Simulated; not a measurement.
# Ti2O4, a composed functional: a self-consistent calculation at fixed positions

Program: an electronic-structure code (development build), plane waves with its own PAW datasets. The cell matches entry 1530151 of the Crystallography Open Database, at 1.000 times its volume per atom.

## Input

Lengths are in Å, energies in eV and positions fractional. Keys for the starting density, mixing and convergence are left out.

```yaml
crystal:
  lattice:
    - [-1.89, 1.89, 4.755]
    - [1.89, -1.89, 4.755]
    - [1.89, 1.89, -4.755]
  atoms:
    - { symbol: Ti, position: [0.0, 0.0, 0.0] }
    - { symbol: Ti, position: [0.75, 0.25, 0.5] }
    - { symbol: O, position: [0.1775, 0.1775, 0.0] }
    - { symbol: O, position: [0.9275, 0.4275, 0.5] }
    - { symbol: O, position: [0.5725, 0.0725, 0.5] }
    - { symbol: O, position: [0.8225, 0.8225, 0.0] }
kpoints:
  mp_grid: { grid: [5, 5, 7], shift: [0.5, 0.5, 0.5] }
magnetization:
  spin_polarized: false
scf:
  occupations: { method: fermi_dirac }
  lower_state_search: "off"
hamiltonian:
  pseudopotentials: { kind: paw }
  xc: { exchange: { rpw86: 0.75, slater: 0.25 }, correlation: pbe }
basis:
  ecutwfc: 420
```

## Result

- Free energy: -7265.4963 eV per cell, -1210.9161 eV per atom (its zero depends on the PAW datasets)
- Energy extrapolated to zero smearing: -7265.4963 eV per cell
- Valence electrons: 48
- k-points at the start of the run: 54
- Spin: not polarised

Electrons near each atom are the smooth valence density's integral over a sphere (radii in Å: Ti 1.40, O 0.95). The spheres may overlap, only waves up to 11 Å⁻¹ are summed, and the values aren't ionic charges.

| Atom | Electrons |
|---|---|
| Ti 1 | 13.05 |
| Ti 2 | 13.05 |
| O 3 | 5.90 |
| O 4 | 5.90 |
| O 5 | 5.90 |
| O 6 | 5.90 |

Long-wave Fourier components of the smooth valence density, as its integral over the cell times exp(-iG·r), in electrons:

| h k l | d, Å | Re | Im |
|---|---|---|---|
| 1 0 -1 | 3.513 | 12.3 | -12.3 |
| 0 1 0 | 3.513 | 12.3 | -12.3 |
| 0 1 -1 | 3.513 | 12.3 | 12.3 |
| 1 0 0 | 3.513 | 12.3 | 12.3 |
| 2 1 -2 | 2.429 | -1.58 | -1.58 |
| 1 2 -2 | 2.429 | -1.58 | 1.58 |
| 1 2 -1 | 2.429 | -1.58 | -1.58 |
| 2 1 -1 | 2.429 | -1.58 | 1.58 |
| 2 2 -2 | 2.377 | 7.82 | 0.00 |
| 2 0 -1 | 2.330 | 2.51 | 0.00 |
| 0 2 -1 | 2.330 | 2.51 | 0.00 |
| 1 1 0 | 2.330 | 2.51 | 0.00 |
| 1 1 -2 | 2.330 | 2.51 | 0.00 |
| 1 -1 1 | 1.890 | 20.5 | 0.00 |

This state isn't known to be the ground state.
